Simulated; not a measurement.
# Hg2Cs4S4, r2SCAN: a self-consistent calculation at fixed positions

Program: an electronic-structure code (development build), plane waves with its own PAW datasets. The cell is a known structure type with other elements put in, then strained and with its atoms displaced. It was generated, and needn't be a real material.

## Input

Lengths are in Å, energies in eV and positions fractional. Keys for the starting density, mixing and convergence are left out.

```yaml
crystal:
  lattice:
    - [7.855432, -0.076946, -0.121352]
    - [-0.097114, 9.90303, 0.013178]
    - [-0.06985, 0.00601, 4.80591]
  atoms:
    - { symbol: Hg, position: [0.497138, 0.503571, 0.005495] }
    - { symbol: Hg, position: [0.995236, 0.994814, 0.992486] }
    - { symbol: Cs, position: [0.39292, 0.837667, 0.504664] }
    - { symbol: Cs, position: [0.609936, 0.169947, 0.492737] }
    - { symbol: Cs, position: [0.900017, 0.668523, 0.497718] }
    - { symbol: Cs, position: [0.106154, 0.332293, 0.498133] }
    - { symbol: S, position: [0.232046, 0.590045, 0.997498] }
    - { symbol: S, position: [0.772312, 0.412447, 0.010813] }
    - { symbol: S, position: [0.721185, 0.910533, 0.997698] }
    - { symbol: S, position: [0.271983, 0.098105, 0.99578] }
kpoints:
  mp_grid: { grid: [3, 2, 4], shift: [0.0, 0.0, 0.5] }
magnetization:
  spin_polarized: false
scf:
  occupations: { method: fermi_dirac }
  lower_state_search: "off"
hamiltonian:
  pseudopotentials: { kind: paw }
  xc: r2scan
basis:
  ecutwfc: 500
```

## Result

- Free energy: -54032.8023 eV per cell, -5403.2802 eV per atom (its zero depends on the PAW datasets)
- Energy extrapolated to zero smearing: -54032.8023 eV per cell
- Valence electrons: 100
- k-points at the start of the run: 12
- Spin: not polarised

Electrons near each atom are the smooth valence density's integral over a sphere (radii in Å: Hg 1.40, Cs 1.40, S 1.32). The spheres may overlap, only waves up to 11 Å⁻¹ are summed, and the values aren't ionic charges.

| Atom | Electrons |
|---|---|
| Hg 1 | 18.74 |
| Hg 2 | 18.70 |
| Cs 3 | 6.69 |
| Cs 4 | 6.69 |
| Cs 5 | 6.69 |
| Cs 6 | 6.69 |
| S 7 | 5.36 |
| S 8 | 5.29 |
| S 9 | 5.33 |
| S 10 | 5.27 |

Long-wave Fourier components of the smooth valence density, as its integral over the cell times exp(-iG·r), in electrons:

| h k l | d, Å | Re | Im |
|---|---|---|---|
| 0 1 0 | 9.902 | -0.04 | 0.68 |
| 1 0 0 | 7.852 | -0.06 | 0.04 |
| 1 -1 0 | 6.212 | 22.2 | 0.68 |
| 1 1 0 | 6.095 | 22.2 | 1.13 |
| 0 2 0 | 4.951 | 29.1 | 0.38 |
| 0 0 1 | 4.804 | 28.5 | -0.08 |
| 0 1 1 | 4.326 | -0.75 | 2.48 |
| 0 1 -1 | 4.319 | 0.22 | -0.80 |
| 1 -2 0 | 4.225 | 4.18 | -0.92 |
| 1 0 -1 | 4.154 | -1.08 | -0.93 |
| 1 2 0 | 4.151 | -4.85 | 1.80 |
| 1 0 1 | 4.044 | 0.10 | 1.36 |
| 2 0 0 | 3.926 | 18.9 | 1.17 |
| 1 -1 -1 | 3.847 | 35.4 | 0.45 |

This state isn't known to be the ground state.
